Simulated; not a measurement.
# Be2Si, a composed functional: a self-consistent calculation at fixed positions

Program: an electronic-structure code (development build), plane waves with its own PAW datasets. The cell is a known structure type with other elements put in, at an estimated volume, with no exact symmetry. It was generated, and needn't be a real material.

## Input

Lengths are in Å, energies in eV and positions fractional. Keys for the starting density, mixing and convergence are left out.

```yaml
crystal:
  lattice:
    - [-0.01329075, 2.68676678, 2.6763182]
    - [2.63587041, -0.01653372, 2.67956117]
    - [2.61532963, 2.66946995, 0.00400707]
  atoms:
    - { symbol: Be, position: [0.25291, 0.24629, 0.251638] }
    - { symbol: Be, position: [0.738899, 0.747514, 0.771083] }
    - { symbol: Si, position: [0.004696, 2.3e-05, 0.00317] }
kpoints:
  mp_grid: { grid: [6, 6, 6], shift: [0.0, 0.0, 0.0] }
magnetization:
  spin_polarized: false
scf:
  occupations: { method: tetrahedron }
  lower_state_search: "off"
hamiltonian:
  pseudopotentials: { kind: paw }
  xc:
    exchange: { pbe: { weight: 1.0, kappa: 0.781, mu: 0.2245 } }
    correlation: pbesol
basis:
  ecutwfc: 420
```

## Result

- Free energy: -824.4643 eV per cell, -274.8214 eV per atom (its zero depends on the PAW datasets)
- Valence electrons: 8
- k-points at the start of the run: 112
- Spin: not polarised

Electrons near each atom are the smooth valence density's integral over a sphere (radii in Å: Be 1.31, Si 1.40). The spheres may overlap, only waves up to 11 Å⁻¹ are summed, and the values aren't ionic charges.

| Atom | Electrons |
|---|---|
| Be 1 | 1.98 |
| Be 2 | 1.98 |
| Si 3 | 3.73 |

Long-wave Fourier components of the smooth valence density, as its integral over the cell times exp(-iG·r), in electrons:

| h k l | d, Å | Re | Im |
|---|---|---|---|
| 0 1 0 | 3.092 | 1.25 | 0.00 |
| 1 0 0 | 3.087 | 1.17 | -0.05 |
| 1 1 1 | 3.067 | 1.18 | -0.06 |
| 0 0 1 | 3.061 | 1.28 | -0.02 |
| 1 1 0 | 2.676 | 0.01 | -0.08 |
| 0 1 1 | 2.632 | 0.02 | 0.03 |
| 2 1 1 | 1.896 | -0.09 | 0.01 |
| 0 1 -1 | 1.895 | -0.06 | 0.00 |
| 1 -1 0 | 1.892 | -0.09 | 0.00 |
| 1 2 1 | 1.879 | -0.10 | 0.01 |
| 1 0 -1 | 1.874 | -0.10 | 0.00 |
| 1 1 2 | 1.868 | -0.11 | 0.01 |
| 1 -1 1 | 1.622 | -0.24 | 0.01 |
| 2 0 1 | 1.622 | -0.24 | 0.03 |

This state isn't known to be the ground state.
